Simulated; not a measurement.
# Sn4Ir3, PBE: a self-consistent calculation at fixed positions

Program: an electronic-structure code (development build), plane waves with its own PAW datasets. The cell is a known structure type with other elements put in, at an estimated volume. It was generated, and needn't be a real material.

## Input

Lengths are in Å, energies in eV and positions fractional. Keys for the starting density, mixing and convergence are left out.

```yaml
crystal:
  lattice:
    - [0.0, 4.220943, 0.0]
    - [6.349089, -2.110472, 0.0]
    - [1.404326, 0.0, -5.241008]
  atoms:
    - { symbol: Sn, position: [0.1718, 0.3436, 0.1877] }
    - { symbol: Sn, position: [0.8282, 0.6564, 0.8123] }
    - { symbol: Ir, position: [0.0, 0.0, 0.0] }
    - { symbol: Sn, position: [0.4286, 0.8572, 0.3136] }
    - { symbol: Sn, position: [0.5714, 0.1428, 0.6864] }
    - { symbol: Ir, position: [0.2147, 0.4294, 0.6631] }
    - { symbol: Ir, position: [0.7853, 0.5706, 0.3369] }
kpoints:
  mp_grid: { grid: [5, 3, 4], shift: [0.5, 0.0, 0.0] }
magnetization:
  spin_polarized: false
scf:
  occupations: { method: fermi_dirac, width: 0.0347 }
  lower_state_search: "off"
hamiltonian:
  pseudopotentials: { kind: paw }
  xc: pbe
basis:
  ecutwfc: 420
```

## Result

- Free energy: -59903.7949 eV per cell, -8557.6850 eV per atom (its zero depends on the PAW datasets)
- Energy extrapolated to zero smearing: -59903.7858 eV per cell
- Valence electrons: 107
- k-points at the start of the run: 31
- Spin: not polarised

Electrons near each atom are the smooth valence density's integral over a sphere (radii in Å: Sn 1.40, Ir 1.40). The spheres may overlap, only waves up to 11 Å⁻¹ are summed, and the values aren't ionic charges.

| Atom | Electrons |
|---|---|
| Sn 1 | 12.36 |
| Sn 2 | 12.36 |
| Ir 3 | 16.12 |
| Sn 4 | 12.36 |
| Sn 5 | 12.36 |
| Ir 6 | 16.11 |
| Ir 7 | 16.11 |

Long-wave Fourier components of the smooth valence density, as its integral over the cell times exp(-iG·r), in electrons:

| h k l | d, Å | Re | Im |
|---|---|---|---|
| 0 1 0 | 6.133 | -10.3 | 0.00 |
| 0 0 1 | 5.241 | -0.69 | 0.00 |
| 0 1 1 | 4.618 | 25.0 | 0.00 |
| 1 0 0 | 3.991 | 9.40 | 0.00 |
| 1 -1 0 | 3.991 | 9.40 | 0.00 |
| 0 1 -1 | 3.556 | 6.35 | 0.00 |
| 1 -1 -1 | 3.313 | 14.6 | 0.00 |
| 1 0 1 | 3.313 | 14.6 | 0.00 |
| 0 2 0 | 3.066 | 13.2 | 0.00 |
| 1 0 -1 | 3.054 | 19.7 | 0.00 |
| 1 -1 1 | 3.054 | 19.7 | 0.00 |
| 0 2 1 | 3.008 | 17.7 | 0.00 |
| 1 1 0 | 2.937 | -21.7 | 0.00 |
| 1 -2 0 | 2.937 | -21.7 | 0.00 |

This state isn't known to be the ground state.
